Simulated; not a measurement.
# Se4Cl4Pd6, a composed functional: a self-consistent calculation at fixed positions

Program: an electronic-structure code (development build), plane waves with its own PAW datasets. The cell is a known structure type with other elements put in, then strained and with its atoms displaced. It was generated, and needn't be a real material.

## Input

Lengths are in Å, energies in eV and positions fractional. Keys for the starting density, mixing and convergence are left out.

```yaml
crystal:
  lattice:
    - [-4.199009, 4.179741, 4.16634]
    - [4.210648, -4.210221, 4.208459]
    - [4.294104, 4.305316, -4.19682]
  atoms:
    - { symbol: Se, position: [0.554226, 0.553286, 0.555025] }
    - { symbol: Se, position: [0.500485, 0.012203, 0.955966] }
    - { symbol: Se, position: [0.94883, 0.496961, 0.993601] }
    - { symbol: Se, position: [0.990173, 0.95581, 0.498188] }
    - { symbol: Cl, position: [0.024346, 0.006916, 0.017625] }
    - { symbol: Cl, position: [0.492637, 0.996043, 0.461069] }
    - { symbol: Cl, position: [0.473154, 0.500306, 0.001041] }
    - { symbol: Cl, position: [0.994228, 0.473039, 0.485351] }
    - { symbol: Pd, position: [0.262429, 0.555574, 0.315653] }
    - { symbol: Pd, position: [0.780893, 0.956487, 0.205956] }
    - { symbol: Pd, position: [0.306043, 0.250835, 0.557538] }
    - { symbol: Pd, position: [0.185992, 0.733355, 0.941673] }
    - { symbol: Pd, position: [0.576821, 0.300979, 0.269391] }
    - { symbol: Pd, position: [0.938288, 0.195455, 0.747429] }
kpoints:
  mp_grid: { grid: [3, 3, 3], shift: [0.0, 0.5, 0.5] }
magnetization:
  spin_polarized: false
scf:
  occupations: { method: fermi_dirac }
  lower_state_search: "off"
hamiltonian:
  pseudopotentials: { kind: paw }
  xc: { exchange: r2scan, correlation: pbesol }
basis:
  ecutwfc: 500
```

## Result

- Free energy: -68247.5580 eV per cell, -4874.8256 eV per atom (its zero depends on the PAW datasets)
- Energy extrapolated to zero smearing: -68247.4218 eV per cell
- Valence electrons: 200
- k-points at the start of the run: 14
- Spin: not polarised

Electrons near each atom are the smooth valence density's integral over a sphere (radii in Å: Se 1.40, Cl 1.28, Pd 1.40). The spheres may overlap, only waves up to 11 Å⁻¹ are summed, and the values aren't ionic charges.

| Atom | Electrons |
|---|---|
| Se 1 | 15.33 |
| Se 2 | 15.20 |
| Se 3 | 15.37 |
| Se 4 | 15.46 |
| Cl 5 | 6.17 |
| Cl 6 | 6.16 |
| Cl 7 | 6.13 |
| Cl 8 | 6.18 |
| Pd 9 | 17.21 |
| Pd 10 | 17.28 |
| Pd 11 | 17.23 |
| Pd 12 | 17.27 |
| Pd 13 | 17.25 |
| Pd 14 | 17.26 |

Long-wave Fourier components of the smooth valence density, as its integral over the cell times exp(-iG·r), in electrons:

| h k l | d, Å | Re | Im |
|---|---|---|---|
| 0 0 1 | 6.074 | -3.77 | -11.9 |
| 0 1 -1 | 5.982 | -0.11 | 15.9 |
| 0 1 0 | 5.975 | -0.76 | -14.3 |
| 1 0 -1 | 5.958 | 1.40 | -12.0 |
| 1 -1 0 | 5.939 | -0.34 | 12.2 |
| 1 0 0 | 5.938 | 3.23 | -8.10 |
| 1 -1 -1 | 4.252 | -52.0 | -2.20 |
| 1 -1 1 | 4.242 | -51.6 | -2.00 |
| 1 1 -1 | 4.187 | -50.9 | 5.54 |
| 0 1 -2 | 3.490 | 9.70 | 26.8 |
| 1 0 -2 | 3.488 | -14.0 | -25.6 |
| 0 1 1 | 3.486 | 12.4 | 22.1 |
| 1 0 1 | 3.476 | 17.8 | 21.6 |
| 1 1 -2 | 3.453 | -12.9 | -21.5 |

This state isn't known to be the ground state.
